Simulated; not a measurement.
# Mn2Cr4S8Au, PBE +U: a self-consistent calculation at fixed positions

Program: an electronic-structure code (development build), plane waves with its own PAW datasets. The cell is a crystal's, with a point defect. It was generated, and needn't be a real material.

## Input

Lengths are in Å, energies in eV and positions fractional. Keys for the starting density, mixing and convergence are left out.

```yaml
crystal:
  lattice:
    - [-0.043396, 5.376191, 5.222916]
    - [5.336457, -0.156037, 5.335558]
    - [4.945552, 5.097927, 0.234868]
  atoms:
    - { symbol: Mn, position: [0.999824, 0.005056, 0.004567], spin: 4.5 }
    - { symbol: Mn, position: [0.250449, 0.270836, 0.226248], spin: 4.5 }
    - { symbol: Cr, position: [0.61176, 0.607271, 0.662226], spin: 3.0 }
    - { symbol: Cr, position: [0.141312, 0.610873, 0.62253], spin: 3.0 }
    - { symbol: Cr, position: [0.612702, 0.632712, 0.115784], spin: 3.0 }
    - { symbol: Cr, position: [0.618769, 0.097074, 0.655965], spin: 3.0 }
    - { symbol: S, position: [0.401909, 0.400221, 0.362643] }
    - { symbol: S, position: [0.423272, 0.861809, 0.853812] }
    - { symbol: S, position: [0.398934, 0.389432, 0.833043] }
    - { symbol: S, position: [0.84624, 0.399943, 0.892986] }
    - { symbol: S, position: [0.855668, 0.382274, 0.373492] }
    - { symbol: S, position: [0.881416, 0.857308, 0.852765] }
    - { symbol: S, position: [0.385462, 0.847409, 0.390578] }
    - { symbol: S, position: [0.855463, 0.865155, 0.398484] }
    - { symbol: Au, position: [0.563832, 0.040174, 0.397795] }
kpoints:
  mp_grid: { grid: [3, 3, 3], shift: [0.5, 0.0, 0.5] }
magnetization:
  spin_polarized: true
scf:
  occupations: { method: fermi_dirac }
  lower_state_search: "off"
hamiltonian:
  pseudopotentials: { kind: paw }
  xc: pbe
  hubbard:
    projectors: all-electron-ortho-atomic
    sites:
      - { species: Cr, l: d, u_eff: 1.65 }
      - { species: Mn, l: d, u_eff: 1.39 }
total_charge: 2
basis:
  ecutwfc: 420
```

## Result

- Free energy: -41691.4145 eV per cell, -2779.4276 eV per atom (its zero depends on the PAW datasets)
- Energy extrapolated to zero smearing: -41691.3537 eV per cell
- Valence electrons: 151
- k-points at the start of the run: 14
- Spin: collinear
- Total spin moment of the cell: about 21.0 μB

Electrons near each atom are the smooth valence density's integral over a sphere (radii in Å: Mn 1.40, Cr 1.40, S 1.32, Au 1.40). The spheres may overlap, only waves up to 11 Å⁻¹ are summed, and the values aren't ionic charges. The spin moments are the program's own, from other spheres that don't overlap.

| Atom | Electrons | Spin moment, μB |
|---|---|---|
| Mn 1 | 13.98 | 3.96 |
| Mn 2 | 14.10 | 3.88 |
| Cr 3 | 13.22 | 2.85 |
| Cr 4 | 12.96 | 3.12 |
| Cr 5 | 13.23 | 2.78 |
| Cr 6 | 13.38 | 2.88 |
| S 7 | 5.49 | -0.13 |
| S 8 | 5.51 | -0.13 |
| S 9 | 5.45 | -0.16 |
| S 10 | 5.30 | -0.18 |
| S 11 | 5.18 | -0.22 |
| S 12 | 5.26 | -0.21 |
| S 13 | 5.33 | -0.15 |
| S 14 | 6.13 | -0.12 |
| Au 15 | 18.63 | -0.01 |

Long-wave Fourier components of the smooth valence density, as its integral over the cell times exp(-iG·r), in electrons:

| h k l | d, Å | Re | Im |
|---|---|---|---|
| 0 1 0 | 6.269 | 7.29 | 3.01 |
| 1 0 0 | 6.082 | -25.6 | 12.0 |
| 1 1 1 | 6.028 | 10.9 | -8.72 |
| 0 0 1 | 5.668 | -12.8 | -0.48 |
| 1 0 1 | 5.300 | 12.0 | 1.68 |
| 1 1 0 | 5.152 | -10.8 | 10.5 |
| 0 1 1 | 5.140 | -16.8 | -6.81 |
| 1 -1 0 | 3.855 | 10.1 | 8.35 |
| 1 2 1 | 3.771 | 36.8 | -6.74 |
| 2 1 1 | 3.746 | 10.9 | 9.69 |
| 0 1 -1 | 3.644 | 14.2 | 7.43 |
| 1 1 2 | 3.544 | 12.2 | -8.89 |
| 1 0 -1 | 3.520 | 28.4 | -4.96 |
| 2 0 1 | 3.259 | 15.0 | 22.2 |

This state isn't known to be the ground state.
